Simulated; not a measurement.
# In, PBE: a self-consistent calculation at fixed positions

Program: an electronic-structure code (development build), plane waves with its own PAW datasets. The system is an isolated atom, molecule or cluster in a periodic box.

## Input

Lengths are in Å, energies in eV and positions fractional. Keys for the starting density, mixing and convergence are left out.

```yaml
crystal:
  lattice:
    - [5.663118, 0.0, 0.0]
    - [0.0, 6.49393, 0.0]
    - [0.0, 0.0, 5.932121]
  atoms:
    - { symbol: In, position: [0.461025, 0.244269, 0.989917] }
kpoints:
  mp_grid: { grid: [1, 1, 1], shift: [0.0, 0.0, 0.0] }
magnetization:
  spin_polarized: false
scf:
  occupations: { method: fermi_dirac }
  lower_state_search: "off"
hamiltonian:
  pseudopotentials: { kind: paw }
  xc: pbe
basis:
  ecutwfc: 420
```

## Result

- Free energy: -5595.4798 eV per cell, -5595.4798 eV per atom (its zero depends on the PAW datasets)
- Energy extrapolated to zero smearing: -5595.3689 eV per cell
- Valence electrons: 13
- k-points at the start of the run: 1
- Spin: not polarised

Electrons near each atom are the smooth valence density's integral over a sphere (radii in Å: In 1.40). The spheres may overlap, only waves up to 11 Å⁻¹ are summed, and the values aren't ionic charges.

| Atom | Electrons |
|---|---|
| In 1 | 11.22 |

Long-wave Fourier components of the smooth valence density, as its integral over the cell times exp(-iG·r), in electrons:

| h k l | d, Å | Re | Im |
|---|---|---|---|
| 0 1 0 | 6.494 | 0.40 | -11.1 |
| 0 0 1 | 5.932 | 11.0 | 0.70 |
| 1 0 0 | 5.663 | -10.6 | -2.64 |
| 0 1 1 | 4.380 | 0.96 | -9.60 |
| 0 1 -1 | 4.380 | -0.26 | -9.65 |
| 1 1 0 | 4.268 | -2.65 | 9.19 |
| 1 -1 0 | 4.268 | 1.98 | -9.36 |
| 1 0 1 | 4.096 | -9.01 | -2.87 |
| 1 0 -1 | 4.096 | -9.30 | -1.71 |
| 1 1 1 | 3.465 | -2.85 | 7.96 |
| 1 1 -1 | 3.465 | -1.83 | 8.26 |
| 1 -1 1 | 3.465 | 2.28 | -8.15 |
| 1 -1 -1 | 3.465 | 1.23 | -8.37 |
| 0 2 0 | 3.247 | -7.75 | -0.56 |

This state isn't known to be the ground state.
